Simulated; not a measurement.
# Pt4Zr4B4, r2SCAN: a self-consistent calculation at fixed positions

Program: an electronic-structure code (development build), plane waves with its own PAW datasets. The cell is a known structure type with other elements put in, then strained and with its atoms displaced. It was generated, and needn't be a real material.

## Input

Lengths are in Å, energies in eV and positions fractional. Keys for the starting density, mixing and convergence are left out.

```yaml
crystal:
  lattice:
    - [6.200711, 0.039753, 0.009242]
    - [0.023512, 3.660162, 0.060327]
    - [0.010562, 0.116573, 7.122152]
  atoms:
    - { symbol: Pt, position: [0.150822, 0.250037, 0.056626] }
    - { symbol: Pt, position: [0.373081, 0.781316, 0.549806] }
    - { symbol: Pt, position: [0.665386, 0.263698, 0.424378] }
    - { symbol: Pt, position: [0.86783, 0.758954, 0.94406] }
    - { symbol: Zr, position: [0.031303, 0.225114, 0.682943] }
    - { symbol: Zr, position: [0.466554, 0.722285, 0.166273] }
    - { symbol: Zr, position: [0.54124, 0.28963, 0.824761] }
    - { symbol: Zr, position: [0.981038, 0.702273, 0.338598] }
    - { symbol: B, position: [0.277735, 0.248297, 0.365742] }
    - { symbol: B, position: [0.236188, 0.737235, 0.867184] }
    - { symbol: B, position: [0.783096, 0.266269, 0.13669] }
    - { symbol: B, position: [0.761957, 0.696458, 0.626276] }
kpoints:
  mp_grid: { grid: [3, 5, 3], shift: [0.5, 0.5, 0.0] }
magnetization:
  spin_polarized: false
scf:
  occupations: { method: fermi_dirac }
  lower_state_search: "off"
hamiltonian:
  pseudopotentials: { kind: paw }
  xc: r2scan
basis:
  ecutwfc: 500
```

## Result

- Free energy: -67562.0660 eV per cell, -5630.1722 eV per atom (its zero depends on the PAW datasets)
- Energy extrapolated to zero smearing: -67561.9605 eV per cell
- Valence electrons: 132
- k-points at the start of the run: 23
- Spin: not polarised

Electrons near each atom are the smooth valence density's integral over a sphere (radii in Å: Pt 1.40, Zr 1.40, B 1.15). The spheres may overlap, only waves up to 11 Å⁻¹ are summed, and the values aren't ionic charges.

| Atom | Electrons |
|---|---|
| Pt 1 | 17.46 |
| Pt 2 | 17.35 |
| Pt 3 | 17.46 |
| Pt 4 | 17.44 |
| Zr 5 | 10.27 |
| Zr 6 | 10.24 |
| Zr 7 | 10.18 |
| Zr 8 | 10.29 |
| B 9 | 2.87 |
| B 10 | 2.86 |
| B 11 | 2.90 |
| B 12 | 2.88 |

Long-wave Fourier components of the smooth valence density, as its integral over the cell times exp(-iG·r), in electrons:

| h k l | d, Å | Re | Im |
|---|---|---|---|
| 0 0 1 | 7.119 | 0.63 | -1.69 |
| 1 0 0 | 6.200 | 1.63 | 0.85 |
| 1 0 1 | 4.682 | 17.6 | -0.96 |
| 1 0 -1 | 4.670 | 17.5 | -3.32 |
| 0 1 0 | 3.659 | -2.94 | -0.36 |
| 0 0 2 | 3.560 | 20.1 | 3.41 |
| 0 1 1 | 3.298 | -0.43 | 2.38 |
| 0 1 -1 | 3.211 | -1.81 | -3.96 |
| 1 1 0 | 3.169 | 2.11 | -4.29 |
| 1 -1 0 | 3.133 | -0.13 | -1.96 |
| 2 0 0 | 3.100 | 6.68 | 1.65 |
| 1 0 2 | 3.091 | -21.2 | 0.20 |
| 1 0 -2 | 3.083 | 22.8 | -2.64 |
| 1 1 1 | 2.927 | -21.5 | 5.16 |

This state isn't known to be the ground state.
